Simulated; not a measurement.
# F2S2Ce2, r2SCAN with spin-orbit coupling: a self-consistent calculation at fixed positions

Program: an electronic-structure code (development build), plane waves with its own PAW datasets. The cell matches entry 1525884 of the Crystallography Open Database, at 1.045 times its volume per atom.

## Input

Lengths are in Å, energies in eV and positions fractional. Keys for the starting density, mixing and convergence are left out.

```yaml
crystal:
  lattice:
    - [4.050155, 0.0, 0.0]
    - [0.0, 4.050155, 0.0]
    - [0.0, 0.0, 7.049037]
  atoms:
    - { symbol: F, position: [0.75, 0.25, 0.0] }
    - { symbol: F, position: [0.25, 0.75, 0.0] }
    - { symbol: S, position: [0.25, 0.25, 0.648] }
    - { symbol: S, position: [0.75, 0.75, 0.352] }
    - { symbol: Ce, position: [0.25, 0.25, 0.2316], spin: 1, spin_axis: [1.0, 0.0, 0.0] }
    - { symbol: Ce, position: [0.75, 0.75, 0.7684], spin: 1, spin_axis: [1.0, 0.0, 0.0] }
kpoints:
  mp_grid: { grid: [5, 5, 3], shift: [0.5, 0.5, 0.0] }
magnetization:
  noncollinear: true
  spin_orbit: true
scf:
  occupations: { method: fermi_dirac }
hamiltonian:
  pseudopotentials: { kind: paw_fr }
  xc: r2scan
basis:
  ecutwfc: 500
```

## Result

- Free energy: -16594.6925 eV per cell, -2765.7821 eV per atom (its zero depends on the PAW datasets)
- Energy extrapolated to zero smearing: -16594.6157 eV per cell
- Valence electrons: 50
- k-points at the start of the run: 18
- Spin: spinor wavefunctions
- Total spin moment of the cell: about (2.0, 0.0, 0.0) μB

Electrons near each atom are the smooth valence density's integral over a sphere (radii in Å: F 0.96, S 1.32, Ce 1.40). The spheres may overlap, only waves up to 11 Å⁻¹ are summed, and the values aren't ionic charges. The spin moments are the program's own, under a smooth weight round each atom that overlaps its neighbours', so an atom can show some of a neighbour's spin and they needn't add up to the total.

| Atom | Electrons | Spin moment (x, y, z), μB |
|---|---|---|
| F 1 | 6.74 | 0.01, 0.00, 0.00 |
| F 2 | 6.74 | 0.01, 0.00, 0.00 |
| S 3 | 5.41 | -0.02, 0.00, 0.00 |
| S 4 | 5.41 | -0.02, 0.00, 0.00 |
| Ce 5 | 9.17 | 0.90, 0.00, 0.00 |
| Ce 6 | 9.17 | 0.90, 0.00, 0.00 |

Long-wave Fourier components of the smooth valence density, as its integral over the cell times exp(-iG·r), in electrons:

| h k l | d, Å | Re | Im |
|---|---|---|---|
| 0 0 1 | 7.049 | 9.33 | 0.00 |
| 0 0 2 | 3.525 | -1.44 | 0.00 |
| 0 1 1 | 3.512 | -5.94 | 0.00 |
| 0 1 -1 | 3.512 | 5.94 | 0.00 |
| 1 0 1 | 3.512 | -5.86 | 0.00 |
| 1 0 -1 | 3.512 | 5.86 | 0.00 |
| 1 1 0 | 2.864 | -2.66 | 0.00 |
| 1 -1 0 | 2.864 | 2.66 | 0.00 |
| 0 1 2 | 2.659 | -5.71 | 0.00 |
| 0 1 -2 | 2.659 | 5.71 | 0.00 |
| 1 0 2 | 2.659 | -5.70 | 0.00 |
| 1 0 -2 | 2.659 | 5.70 | 0.00 |
| 1 1 1 | 2.653 | 11.9 | 0.00 |
| 1 1 -1 | 2.653 | 11.9 | 0.00 |

A later search on this cell and these settings reached a state 34 meV per atom lower, so the state above isn't the ground state. An open f shell has many self-consistent states, and a run often ends in a higher one.
